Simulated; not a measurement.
# Rb2ScF6Na, a composed functional: a self-consistent calculation at fixed positions

Program: an electronic-structure code (development build), plane waves with its own PAW datasets. The cell is a known structure type with other elements put in, at an estimated volume. It was generated, and needn't be a real material.

## Input

Lengths are in Å, energies in eV and positions fractional. Keys for the starting density, mixing and convergence are left out.

```yaml
crystal:
  lattice:
    - [0.0, 4.288425, 4.288425]
    - [4.288425, 0.0, 4.288425]
    - [4.288425, 4.288425, 0.0]
  atoms:
    - { symbol: Rb, position: [0.25, 0.25, 0.25] }
    - { symbol: Rb, position: [0.75, 0.75, 0.75] }
    - { symbol: Sc, position: [0.0, 0.0, 0.0] }
    - { symbol: F, position: [0.7658, 0.2342, 0.2342] }
    - { symbol: F, position: [0.2342, 0.7658, 0.2342] }
    - { symbol: F, position: [0.2342, 0.7658, 0.7658] }
    - { symbol: F, position: [0.7658, 0.2342, 0.7658] }
    - { symbol: F, position: [0.2342, 0.2342, 0.7658] }
    - { symbol: F, position: [0.7658, 0.7658, 0.2342] }
    - { symbol: Na, position: [0.5, 0.5, 0.5] }
kpoints:
  mp_grid: { grid: [4, 4, 4], shift: [0.0, 0.0, 0.0] }
magnetization:
  spin_polarized: false
scf:
  occupations: { method: fermi_dirac }
  lower_state_search: "off"
hamiltonian:
  pseudopotentials: { kind: paw }
  xc: { exchange: { rpbe: 0.4, pbe: 0.6 }, correlation: pbe }
basis:
  ecutwfc: 420
```

## Result

- Free energy: -15036.5511 eV per cell, -1503.6551 eV per atom (its zero depends on the PAW datasets)
- Energy extrapolated to zero smearing: -15036.5511 eV per cell
- Valence electrons: 80
- k-points at the start of the run: 8
- Spin: not polarised

Electrons near each atom are the smooth valence density's integral over a sphere (radii in Å: Rb 1.40, Sc 1.40, F 0.96, Na 1.40). The spheres may overlap, only waves up to 11 Å⁻¹ are summed, and the values aren't ionic charges.

| Atom | Electrons |
|---|---|
| Rb 1 | 7.46 |
| Rb 2 | 7.46 |
| Sc 3 | 10.30 |
| F 4 | 6.74 |
| F 5 | 6.74 |
| F 6 | 6.74 |
| F 7 | 6.74 |
| F 8 | 6.74 |
| F 9 | 6.74 |
| Na 10 | 8.45 |

Long-wave Fourier components of the smooth valence density, as its integral over the cell times exp(-iG·r), in electrons:

| h k l | d, Å | Re | Im |
|---|---|---|---|
| 0 0 1 | 4.952 | 4.54 | 0.00 |
| 0 1 0 | 4.952 | 4.54 | 0.00 |
| 1 0 0 | 4.952 | 4.54 | 0.00 |
| 1 1 1 | 4.952 | 4.54 | 0.00 |
| 0 1 1 | 4.288 | 16.5 | 0.00 |
| 1 0 1 | 4.288 | 16.5 | 0.00 |
| 1 1 0 | 4.288 | 16.5 | 0.00 |
| 0 1 -1 | 3.032 | 10.8 | 0.00 |
| 1 0 -1 | 3.032 | 10.8 | 0.00 |
| 1 1 2 | 3.032 | 10.8 | 0.00 |
| 1 2 1 | 3.032 | 10.8 | 0.00 |
| 1 -1 0 | 3.032 | 10.8 | 0.00 |
| 2 1 1 | 3.032 | 10.8 | 0.00 |
| 1 1 -1 | 2.586 | -1.71 | 0.00 |

This state isn't known to be the ground state.
